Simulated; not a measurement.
# ReTmO6Ba2, r2SCAN: a self-consistent calculation at fixed positions

Program: an electronic-structure code (development build), plane waves with its own PAW datasets. The cell is a slab in vacuum. It was generated, and needn't be a real material.

## Input

Lengths are in Å, energies in eV and positions fractional. Keys for the starting density, mixing and convergence are left out.

```yaml
crystal:
  lattice:
    - [5.86583, 0.0, 0.0]
    - [3.049892, 5.142003, 0.0]
    - [0.0, 0.0, 20.76764342]
  atoms:
    - { symbol: Re, position: [0.296584, 0.313432, 0.59070946] }
    - { symbol: Tm, position: [0.632845, 0.6235, 0.46752005] }
    - { symbol: O, position: [0.488847, 0.440862, 0.53532601] }
    - { symbol: O, position: [0.78983, 0.297041, 0.40929054] }
    - { symbol: O, position: [0.781925, 0.790024, 0.40988919] }
    - { symbol: O, position: [0.463505, 0.924746, 0.53450537] }
    - { symbol: O, position: [0.281434, 0.775889, 0.41730241] }
    - { symbol: O, position: [0.974022, 0.437179, 0.52889182] }
    - { symbol: Ba, position: [0.279257, 0.294737, 0.41124986] }
    - { symbol: Ba, position: [0.956488, 0.946849, 0.53153334] }
kpoints:
  mp_grid: { grid: [4, 4, 1], shift: [0.5, 0.0, 0.0] }
magnetization:
  spin_polarized: false
scf:
  occupations: { method: fermi_dirac }
  lower_state_search: standard
hamiltonian:
  pseudopotentials: { kind: paw }
  xc: r2scan
efield:
  axis: 3
  dipole_correction: true
  amplitude: 0.053
basis:
  ecutwfc: 500
```

## Result

- Free energy: -39140.4497 eV per cell, -3914.0450 eV per atom (its zero depends on the PAW datasets)
- Energy extrapolated to zero smearing: -39140.1433 eV per cell
- Valence electrons: 94
- k-points at the start of the run: 8
- Spin: not polarised

Electrons near each atom are the smooth valence density's integral over a sphere (radii in Å: Re 1.40, Tm 1.40, O 0.95, Ba 1.40). The spheres may overlap, only waves up to 11 Å⁻¹ are summed, and the values aren't ionic charges.

| Atom | Electrons |
|---|---|
| Re 1 | 13.29 |
| Tm 2 | 21.57 |
| O 3 | 5.61 |
| O 4 | 5.50 |
| O 5 | 5.53 |
| O 6 | 5.57 |
| O 7 | 5.51 |
| O 8 | 5.61 |
| Ba 9 | 7.30 |
| Ba 10 | 7.33 |

Long-wave Fourier components of the smooth valence density, as its integral over the cell times exp(-iG·r), in electrons:

| h k l | d, Å | Re | Im |
|---|---|---|---|
| 0 0 1 | 20.768 | -85.3 | -5.70 |
| 0 0 2 | 10.384 | 62.4 | 9.45 |
| 0 0 3 | 6.923 | -33.6 | -9.93 |
| 0 0 4 | 5.192 | 7.66 | 7.03 |
| 1 1 0 | 5.145 | -9.32 | -12.0 |
| 0 1 0 | 5.142 | -18.9 | 2.93 |
| 1 0 0 | 5.045 | -15.5 | 3.42 |
| 1 1 1 | 4.994 | 0.00 | 8.94 |
| 1 1 -1 | 4.994 | 15.2 | 16.9 |
| 0 1 1 | 4.991 | 25.5 | -3.52 |
| 0 1 -1 | 4.991 | 9.60 | -5.54 |
| 1 0 1 | 4.902 | 23.4 | -4.52 |
| 1 0 -1 | 4.902 | 5.95 | -5.19 |
| 1 1 2 | 4.610 | 10.1 | -8.43 |

This state isn't known to be the ground state.
